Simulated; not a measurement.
# NaPdRb2F6, PBE: a self-consistent calculation at fixed positions

Program: an electronic-structure code (development build), plane waves with its own PAW datasets. The cell is a known structure type with other elements put in, at an estimated volume. It was generated, and needn't be a real material.

## Input

Lengths are in Å, energies in eV and positions fractional. Keys for the starting density, mixing and convergence are left out.

```yaml
crystal:
  lattice:
    - [0.0, 4.266214, 4.266214]
    - [4.266214, 0.0, 4.266214]
    - [4.266214, 4.266214, 0.0]
  atoms:
    - { symbol: Na, position: [0.5, 0.5, 0.5] }
    - { symbol: Pd, position: [0.0, 0.0, 0.0] }
    - { symbol: Rb, position: [0.25, 0.25, 0.25] }
    - { symbol: Rb, position: [0.75, 0.75, 0.75] }
    - { symbol: F, position: [0.766, 0.234, 0.234] }
    - { symbol: F, position: [0.234, 0.766, 0.234] }
    - { symbol: F, position: [0.234, 0.766, 0.766] }
    - { symbol: F, position: [0.766, 0.234, 0.766] }
    - { symbol: F, position: [0.234, 0.234, 0.766] }
    - { symbol: F, position: [0.766, 0.766, 0.234] }
kpoints:
  mp_grid: { grid: [4, 4, 4], shift: [0.0, 0.0, 0.0] }
magnetization:
  spin_polarized: false
scf:
  occupations: { method: fermi_dirac }
  lower_state_search: "off"
hamiltonian:
  pseudopotentials: { kind: paw }
  xc: pbe
basis:
  ecutwfc: 420
```

## Result

- Free energy: -19849.6641 eV per cell, -1984.9664 eV per atom (its zero depends on the PAW datasets)
- Energy extrapolated to zero smearing: -19849.5707 eV per cell
- Valence electrons: 87
- k-points at the start of the run: 8
- Spin: not polarised

Electrons near each atom are the smooth valence density's integral over a sphere (radii in Å: Na 1.40, Pd 1.40, Rb 1.40, F 0.96). The spheres may overlap, only waves up to 11 Å⁻¹ are summed, and the values aren't ionic charges.

| Atom | Electrons |
|---|---|
| Na 1 | 8.44 |
| Pd 2 | 17.67 |
| Rb 3 | 7.46 |
| Rb 4 | 7.46 |
| F 5 | 6.70 |
| F 6 | 6.70 |
| F 7 | 6.70 |
| F 8 | 6.70 |
| F 9 | 6.70 |
| F 10 | 6.70 |

Long-wave Fourier components of the smooth valence density, as its integral over the cell times exp(-iG·r), in electrons:

| h k l | d, Å | Re | Im |
|---|---|---|---|
| 0 0 1 | 4.926 | 11.0 | 0.00 |
| 0 1 0 | 4.926 | 11.0 | 0.00 |
| 1 0 0 | 4.926 | 11.0 | 0.00 |
| 1 1 1 | 4.926 | 11.0 | 0.00 |
| 0 1 1 | 4.266 | 22.5 | 0.00 |
| 1 0 1 | 4.266 | 22.5 | 0.00 |
| 1 1 0 | 4.266 | 22.5 | 0.00 |
| 0 1 -1 | 3.017 | 15.9 | 0.00 |
| 1 0 -1 | 3.017 | 15.9 | 0.00 |
| 1 1 2 | 3.017 | 15.9 | 0.00 |
| 1 2 1 | 3.017 | 15.9 | 0.00 |
| 1 -1 0 | 3.017 | 15.9 | 0.00 |
| 2 1 1 | 3.017 | 15.9 | 0.00 |
| 1 1 -1 | 2.573 | 2.85 | 0.00 |

This state isn't known to be the ground state.
